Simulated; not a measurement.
# K2TiF6, a composed functional: a self-consistent calculation at fixed positions

Program: an electronic-structure code (development build), plane waves with its own PAW datasets. The cell is strained, with displaced atoms. It was generated, and needn't be a real material.

## Input

Lengths are in Å, energies in eV and positions fractional. Keys for the starting density, mixing and convergence are left out.

```yaml
crystal:
  lattice:
    - [3.057828, 4.967944, -0.064142]
    - [-2.944769, 4.902669, 0.030173]
    - [-0.076689, -0.015947, 4.693232]
  atoms:
    - { symbol: K, position: [0.348405, 0.344954, 0.675388] }
    - { symbol: K, position: [0.636284, 0.660183, 0.32388] }
    - { symbol: Ti, position: [0.985759, 0.03942, 0.002959] }
    - { symbol: F, position: [0.145364, 0.152935, 0.204814] }
    - { symbol: F, position: [0.685287, 0.147609, 0.252665] }
    - { symbol: F, position: [0.176393, 0.702931, 0.232554] }
    - { symbol: F, position: [0.31141, 0.852667, 0.73495] }
    - { symbol: F, position: [0.843322, 0.859592, 0.763376] }
    - { symbol: F, position: [0.836561, 0.318242, 0.813452] }
kpoints:
  mp_grid: { grid: [4, 4, 4], shift: [0.5, 0.0, 0.5] }
magnetization:
  spin_polarized: false
scf:
  occupations: { method: fermi_dirac }
  lower_state_search: "off"
hamiltonian:
  pseudopotentials: { kind: paw }
  xc: { exchange: { slater: 0.53, b88: 0.47 }, correlation: pbesol }
basis:
  ecutwfc: 420
```

## Result

- Free energy: -10286.2005 eV per cell, -1142.9112 eV per atom (its zero depends on the PAW datasets)
- Energy extrapolated to zero smearing: -10286.2005 eV per cell
- Valence electrons: 72
- k-points at the start of the run: 32
- Spin: not polarised

Electrons near each atom are the smooth valence density's integral over a sphere (radii in Å: K 1.40, Ti 1.40, F 0.96). The spheres may overlap, only waves up to 11 Å⁻¹ are summed, and the values aren't ionic charges.

| Atom | Electrons |
|---|---|
| K 1 | 7.81 |
| K 2 | 7.82 |
| Ti 3 | 13.18 |
| F 4 | 6.80 |
| F 5 | 6.67 |
| F 6 | 6.68 |
| F 7 | 6.65 |
| F 8 | 6.67 |
| F 9 | 6.80 |

Long-wave Fourier components of the smooth valence density, as its integral over the cell times exp(-iG·r), in electrons:

| h k l | d, Å | Re | Im |
|---|---|---|---|
| 1 0 0 | 5.178 | 9.58 | 0.33 |
| 0 1 0 | 5.077 | 12.7 | -1.93 |
| 1 1 0 | 4.934 | 16.0 | -2.26 |
| 0 0 1 | 4.691 | 7.85 | -0.42 |
| 1 0 -1 | 3.531 | 14.4 | 1.46 |
| 0 1 1 | 3.487 | 10.5 | -4.96 |
| 1 0 1 | 3.424 | 13.4 | 2.10 |
| 1 1 -1 | 3.411 | 11.9 | -1.66 |
| 0 1 -1 | 3.405 | 9.61 | -4.48 |
| 1 1 1 | 3.389 | 8.07 | -4.95 |
| 1 -1 0 | 3.000 | 6.11 | 3.43 |
| 2 1 0 | 2.912 | 5.67 | -1.84 |
| 1 2 0 | 2.858 | 6.34 | -0.31 |
| 2 0 0 | 2.589 | -11.4 | 1.01 |

This state isn't known to be the ground state.
